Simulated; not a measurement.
# OSi2, PBE: a self-consistent calculation at fixed positions

Program: an electronic-structure code (development build), plane waves with its own PAW datasets. The cell is a known structure type with other elements put in, at an estimated volume. It was generated, and needn't be a real material.

## Input

Lengths are in Å, energies in eV and positions fractional. Keys for the starting density, mixing and convergence are left out.

```yaml
crystal:
  lattice:
    - [1.664082, 2.882271, 0.0]
    - [-1.664082, 2.882271, 0.0]
    - [0.0, 0.0, 3.820891]
  atoms:
    - { symbol: O, position: [0.0, 0.0, 0.0] }
    - { symbol: Si, position: [0.3333, 0.3334, 0.5] }
    - { symbol: Si, position: [0.6666, 0.6667, 0.5] }
kpoints:
  mp_grid: { grid: [6, 6, 5], shift: [0.0, 0.0, 0.5] }
magnetization:
  spin_polarized: false
scf:
  occupations: { method: fermi_dirac }
  lower_state_search: "off"
hamiltonian:
  pseudopotentials: { kind: paw }
  xc: pbe
basis:
  ecutwfc: 420
```

## Result

- Free energy: -1831.5633 eV per cell, -610.5211 eV per atom (its zero depends on the PAW datasets)
- Energy extrapolated to zero smearing: -1831.5529 eV per cell
- Valence electrons: 14
- k-points at the start of the run: 39
- Spin: not polarised

Electrons near each atom are the smooth valence density's integral over a sphere (radii in Å: O 0.95, Si 1.40). The spheres may overlap, only waves up to 11 Å⁻¹ are summed, and the values aren't ionic charges.

| Atom | Electrons |
|---|---|
| O 1 | 5.39 |
| Si 2 | 4.51 |
| Si 3 | 4.51 |

Long-wave Fourier components of the smooth valence density, as its integral over the cell times exp(-iG·r), in electrons:

| h k l | d, Å | Re | Im |
|---|---|---|---|
| 0 0 1 | 3.821 | 1.22 | 0.00 |
| 0 1 0 | 2.882 | 3.34 | 0.00 |
| 1 0 0 | 2.882 | 3.34 | 0.00 |
| 1 1 0 | 2.882 | 3.34 | 0.00 |
| 0 1 1 | 2.301 | 3.98 | 0.00 |
| 0 1 -1 | 2.301 | 3.98 | 0.00 |
| 1 0 1 | 2.301 | 3.98 | 0.00 |
| 1 0 -1 | 2.301 | 3.98 | 0.00 |
| 1 1 1 | 2.301 | 3.98 | 0.00 |
| 1 1 -1 | 2.301 | 3.98 | 0.00 |
| 0 0 2 | 1.910 | 3.45 | 0.00 |
| 1 -1 0 | 1.664 | 1.52 | 0.00 |
| 1 2 0 | 1.664 | 1.52 | 0.00 |
| 2 1 0 | 1.664 | 1.52 | 0.00 |

This state isn't known to be the ground state.
